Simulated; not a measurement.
# Cu3NbS4, LDA: a self-consistent calculation at fixed positions

Program: an electronic-structure code (development build), plane waves with its own PAW datasets. The cell matches entry 2206580 of the Crystallography Open Database, at 1.005 times its volume per atom.

## Input

Lengths are in Å, energies in eV and positions fractional. Keys for the starting density, mixing and convergence are left out.

```yaml
crystal:
  lattice:
    - [5.509783, 0.0, 0.0]
    - [0.0, 5.509783, 0.0]
    - [0.0, 0.0, 5.509783]
  atoms:
    - { symbol: Cu, position: [0.5, 0.0, 0.0], spin: 1, spin_axis: [0.6091, -0.71112, 0.35116] }
    - { symbol: Cu, position: [0.0, 0.5, 0.0], spin: 1, spin_axis: [0.21708, 0.9294, -0.29849] }
    - { symbol: Cu, position: [0.0, 0.0, 0.5], spin: 1, spin_axis: [0.7434, 0.39317, -0.54108] }
    - { symbol: Nb, position: [0.0, 0.0, 0.0], spin: 1, spin_axis: [0.78872, -0.5441, -0.28615] }
    - { symbol: S, position: [0.2426, 0.2426, 0.2426] }
    - { symbol: S, position: [0.2426, 0.7574, 0.7574] }
    - { symbol: S, position: [0.7574, 0.7574, 0.2426] }
    - { symbol: S, position: [0.7574, 0.2426, 0.7574] }
kpoints:
  mp_grid: { grid: [3, 3, 3], shift: [0.0, 0.0, 0.0] }
magnetization:
  noncollinear: true
  spin_orbit: false
scf:
  occupations: { method: fermi_dirac, width: 0.0653 }
hamiltonian:
  pseudopotentials: { kind: paw }
  xc: lda
basis:
  ecutwfc: 420
```

## Result

- Free energy: -27592.5091 eV per cell, -3449.0636 eV per atom (its zero depends on the PAW datasets)
- Energy extrapolated to zero smearing: -27592.5091 eV per cell
- Valence electrons: 94
- k-points at the start of the run: 9
- Spin: spinor wavefunctions, with every site's spin moment under 0.01 μB

Electrons near each atom are the smooth valence density's integral over a sphere (radii in Å: Cu 1.40, Nb 1.40, S 1.32). The spheres may overlap, only waves up to 11 Å⁻¹ are summed, and the values aren't ionic charges.

| Atom | Electrons |
|---|---|
| Cu 1 | 18.75 |
| Cu 2 | 18.75 |
| Cu 3 | 18.75 |
| Nb 4 | 11.81 |
| S 5 | 5.41 |
| S 6 | 5.41 |
| S 7 | 5.41 |
| S 8 | 5.41 |

Long-wave Fourier components of the smooth valence density, as its integral over the cell times exp(-iG·r), in electrons:

| h k l | d, Å | Re | Im |
|---|---|---|---|
| 0 0 1 | 5.510 | 28.6 | 0.00 |
| 0 1 0 | 5.510 | 28.6 | 0.00 |
| 1 0 0 | 5.510 | 28.6 | 0.00 |
| 0 1 1 | 3.896 | -7.41 | 0.00 |
| 0 1 -1 | 3.896 | -7.41 | 0.00 |
| 1 0 1 | 3.896 | -7.41 | 0.00 |
| 1 0 -1 | 3.896 | -7.41 | 0.00 |
| 1 1 0 | 3.896 | -7.41 | 0.00 |
| 1 -1 0 | 3.896 | -7.41 | 0.00 |
| 1 1 1 | 3.181 | -37.5 | 11.3 |
| 1 1 -1 | 3.181 | -37.5 | -11.3 |
| 1 -1 1 | 3.181 | -37.5 | -11.3 |
| 1 -1 -1 | 3.181 | -37.5 | 11.3 |
| 0 0 2 | 2.755 | 39.3 | 0.00 |

This state isn't known to be the ground state.
